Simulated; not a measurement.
# O12Ti4Ni4, PBE: a self-consistent calculation at fixed positions

Program: an electronic-structure code (development build), plane waves with its own PAW datasets. The cell is a slab in vacuum. It was generated, and needn't be a real material.

## Input

Lengths are in Å, energies in eV and positions fractional. Keys for the starting density, mixing and convergence are left out.

```yaml
crystal:
  lattice:
    - [5.194965, 0.0, 0.0]
    - [-2.588092, -4.327233, 0.0]
    - [0.0, 0.0, 18.779135]
  atoms:
    - { symbol: O, position: [0.076878, 0.263015, 0.221832] }
    - { symbol: O, position: [0.41479, 0.953256, 0.4742] }
    - { symbol: O, position: [0.378899, 0.957526, 0.221348] }
    - { symbol: O, position: [0.705173, 0.63825, 0.476658] }
    - { symbol: O, position: [0.754173, 0.64274, 0.217944] }
    - { symbol: O, position: [0.104808, 0.341617, 0.474199] }
    - { symbol: O, position: [0.383603, 0.301574, 0.132247] }
    - { symbol: O, position: [0.727079, 0.001578, 0.386766] }
    - { symbol: O, position: [0.097811, 0.609795, 0.134145] }
    - { symbol: O, position: [0.440035, 0.317947, 0.38679] }
    - { symbol: O, position: [0.709098, 0.903448, 0.133136] }
    - { symbol: O, position: [0.05473, 0.604051, 0.386575] }
    - { symbol: Ti, position: [0.075233, 0.946897, 0.157289] }
    - { symbol: Ti, position: [0.397613, 0.630986, 0.411703] }
    - { symbol: Ti, position: [0.39956, 0.615583, 0.195064] }
    - { symbol: Ti, position: [0.740548, 0.306204, 0.453883] }
    - { symbol: Ni, position: [0.740558, 0.285273, 0.064988] }
    - { symbol: Ni, position: [0.082791, 0.964765, 0.319668] }
    - { symbol: Ni, position: [0.402725, 0.614598, 0.032749] }
    - { symbol: Ni, position: [0.742865, 0.301228, 0.292193] }
kpoints:
  mp_grid: { grid: [4, 4, 1], shift: [0.0, 0.5, 0.0] }
magnetization:
  spin_polarized: false
scf:
  occupations: { method: fermi_dirac }
  lower_state_search: "off"
hamiltonian:
  pseudopotentials: { kind: paw }
  xc: pbe
basis:
  ecutwfc: 420
```

## Result

- Free energy: -40160.8827 eV per cell, -2008.0441 eV per atom (its zero depends on the PAW datasets)
- Energy extrapolated to zero smearing: -40160.4745 eV per cell
- Valence electrons: 192
- k-points at the start of the run: 8
- Spin: not polarised

Electrons near each atom are the smooth valence density's integral over a sphere (radii in Å: O 0.95, Ti 1.40, Ni 1.38). The spheres may overlap, only waves up to 11 Å⁻¹ are summed, and the values aren't ionic charges.

| Atom | Electrons |
|---|---|
| O 1 | 5.73 |
| O 2 | 5.66 |
| O 3 | 5.70 |
| O 4 | 5.60 |
| O 5 | 5.72 |
| O 6 | 5.63 |
| O 7 | 5.76 |
| O 8 | 5.67 |
| O 9 | 5.73 |
| O 10 | 5.69 |
| O 11 | 5.70 |
| O 12 | 5.70 |
| Ti 13 | 12.91 |
| Ti 14 | 13.10 |
| Ti 15 | 12.98 |
| Ti 16 | 12.76 |
| Ni 17 | 16.98 |
| Ni 18 | 17.01 |
| Ni 19 | 16.86 |
| Ni 20 | 17.03 |

Long-wave Fourier components of the smooth valence density, as the integral over the cell of the density times exp(-iG·r), in electrons:

| h k l | d, Å | Re | Im |
|---|---|---|---|
| 0 0 1 | 18.779 | -5.29 | -120 |
| 0 0 2 | 9.390 | 4.18 | -0.05 |
| 0 0 3 | 6.260 | -6.59 | -41.8 |
| 0 0 4 | 4.695 | 1.70 | 3.88 |
| 1 0 0 | 4.458 | -10.4 | 6.81 |
| 1 -1 0 | 4.450 | -12.7 | 5.17 |
| 1 0 1 | 4.338 | -5.90 | -8.56 |
| 1 0 -1 | 4.338 | -10.7 | -0.62 |
| 1 -1 1 | 4.330 | -3.62 | 13.9 |
| 1 -1 -1 | 4.330 | 8.62 | 8.33 |
| 0 1 0 | 4.327 | -14.6 | -7.89 |
| 0 1 1 | 4.217 | -13.3 | 4.35 |
| 0 1 -1 | 4.217 | -2.25 | 6.92 |
| 1 0 2 | 4.027 | -27.6 | 10.7 |

This state isn't known to be the ground state. Spin polarisation was switched off, and a magnetic state may lie much lower.
